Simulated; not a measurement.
# SbO6EuBa2, a composed functional: a self-consistent calculation at fixed positions

Program: an electronic-structure code (development build), plane waves with its own PAW datasets. The cell is strained, with displaced atoms. It was generated, and needn't be a real material.

## Input

Lengths are in Å, energies in eV and positions fractional. Keys for the starting density, mixing and convergence are left out.

```yaml
crystal:
  lattice:
    - [0.009022, 4.163659, 4.288739]
    - [3.969131, 0.115558, 4.182204]
    - [4.115778, 4.203771, -0.03109]
  atoms:
    - { symbol: Sb, position: [0.003621, 0.00381, 0.005573] }
    - { symbol: O, position: [0.756169, 0.237758, 0.238413] }
    - { symbol: O, position: [0.234152, 0.763974, 0.240006] }
    - { symbol: O, position: [0.234443, 0.763434, 0.753861] }
    - { symbol: O, position: [0.767128, 0.253075, 0.75116] }
    - { symbol: O, position: [0.228294, 0.237298, 0.781883] }
    - { symbol: O, position: [0.76246, 0.7621, 0.242834] }
    - { symbol: Eu, position: [0.495646, 0.492311, 0.507681] }
    - { symbol: Ba, position: [0.250747, 0.248536, 0.243108] }
    - { symbol: Ba, position: [0.75725, 0.766773, 0.729854] }
kpoints:
  mp_grid: { grid: [4, 4, 4], shift: [0.0, 0.0, 0.0] }
magnetization:
  spin_polarized: false
scf:
  occupations: { method: cold, width: 0.1878 }
  lower_state_search: "off"
hamiltonian:
  pseudopotentials: { kind: paw }
  xc: { exchange: slater, correlation: none }
basis:
  ecutwfc: 420
```

## Result

- Free energy: -29105.2797 eV per cell, -2910.5280 eV per atom (its zero depends on the PAW datasets)
- Energy extrapolated to zero smearing: -29105.1682 eV per cell
- Valence electrons: 88
- k-points at the start of the run: 36
- Spin: not polarised

Electrons near each atom are the smooth valence density's integral over a sphere (radii in Å: Sb 1.40, O 0.95, Eu 1.40, Ba 1.40). The spheres may overlap, only waves up to 11 Å⁻¹ are summed, and the values aren't ionic charges.

| Atom | Electrons |
|---|---|
| Sb 1 | 14.27 |
| O 2 | 5.76 |
| O 3 | 5.73 |
| O 4 | 5.71 |
| O 5 | 5.68 |
| O 6 | 5.71 |
| O 7 | 5.64 |
| Eu 8 | 15.32 |
| Ba 9 | 7.37 |
| Ba 10 | 7.37 |

Long-wave Fourier components of the smooth valence density, as its integral over the cell times exp(-iG·r), in electrons:

| h k l | d, Å | Re | Im |
|---|---|---|---|
| 0 0 1 | 4.861 | 0.18 | 0.10 |
| 1 1 1 | 4.811 | 0.45 | -1.30 |
| 1 0 0 | 4.792 | 1.76 | -0.55 |
| 0 1 0 | 4.632 | 1.26 | -0.93 |
| 1 1 0 | 4.249 | 22.8 | 0.59 |
| 1 0 1 | 4.123 | 22.6 | -1.71 |
| 0 1 1 | 4.034 | 22.5 | -2.28 |
| 2 1 1 | 2.987 | 16.2 | 0.70 |
| 1 0 -1 | 2.976 | 16.1 | -1.17 |
| 1 1 2 | 2.941 | 15.6 | -2.31 |
| 0 1 -1 | 2.931 | 15.7 | -0.07 |
| 1 2 1 | 2.877 | 15.2 | -1.15 |
| 1 -1 0 | 2.829 | 15.0 | -0.52 |
| 2 1 0 | 2.571 | -1.50 | -1.52 |

This state isn't known to be the ground state.
